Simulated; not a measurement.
# MgN2Be2, PBE: a self-consistent calculation at fixed positions

Program: an electronic-structure code (development build), plane waves with its own PAW datasets. The cell matches entry 1535035 of the Crystallography Open Database, at 1.021 times its volume per atom.

## Input

Lengths are in Å, energies in eV and positions fractional. Keys for the starting density, mixing and convergence are left out.

```yaml
crystal:
  lattice:
    - [1.487847, 2.577022, 0.0]
    - [-1.487847, 2.577022, 0.0]
    - [0.0, 0.0, 5.123111]
  atoms:
    - { symbol: Mg, position: [0.0, 0.0, 0.0] }
    - { symbol: "N", position: [0.33333, 0.33334, 0.2759] }
    - { symbol: "N", position: [0.66667, 0.66666, 0.7241] }
    - { symbol: Be, position: [0.33333, 0.33334, 0.622] }
    - { symbol: Be, position: [0.66667, 0.66666, 0.378] }
kpoints:
  mp_grid: { grid: [7, 7, 4], shift: [0.0, 0.0, 0.5] }
magnetization:
  spin_polarized: false
scf:
  occupations: { method: cold, width: 0.0661 }
  lower_state_search: "off"
hamiltonian:
  pseudopotentials: { kind: paw }
  xc: pbe
basis:
  ecutwfc: 420
```

## Result

- Free energy: -2882.4652 eV per cell, -576.4930 eV per atom (its zero depends on the PAW datasets)
- Energy extrapolated to zero smearing: -2882.4652 eV per cell
- Valence electrons: 24
- k-points at the start of the run: 24
- Spin: not polarised

Electrons near each atom are the smooth valence density's integral over a sphere (radii in Å: Mg 1.40, N 1.02, Be 1.31). The spheres may overlap, only waves up to 11 Å⁻¹ are summed, and the values aren't ionic charges.

| Atom | Electrons |
|---|---|
| Mg 1 | 9.58 |
| N 2 | 5.10 |
| N 3 | 5.10 |
| Be 4 | 3.48 |
| Be 5 | 3.48 |

Long-wave Fourier components of the smooth valence density, as the integral over the cell of the density times exp(-iG·r), in electrons:

| h k l | d, Å | Re | Im |
|---|---|---|---|
| 0 0 1 | 5.123 | 5.27 | 0.00 |
| 0 1 0 | 2.577 | 3.19 | 0.00 |
| 1 0 0 | 2.577 | 3.19 | 0.00 |
| 1 1 0 | 2.577 | 3.19 | 0.00 |
| 0 0 2 | 2.562 | 0.83 | 0.00 |
| 0 1 1 | 2.302 | 2.61 | 0.00 |
| 0 1 -1 | 2.302 | 11.1 | 0.00 |
| 1 0 1 | 2.302 | 2.61 | 0.00 |
| 1 0 -1 | 2.302 | 11.1 | 0.00 |
| 1 1 1 | 2.302 | 11.1 | 0.00 |
| 1 1 -1 | 2.302 | 2.61 | 0.00 |
| 0 1 2 | 1.817 | 7.90 | 0.00 |
| 0 1 -2 | 1.817 | 6.12 | 0.00 |
| 1 0 2 | 1.817 | 7.90 | 0.00 |

This state isn't known to be the ground state.
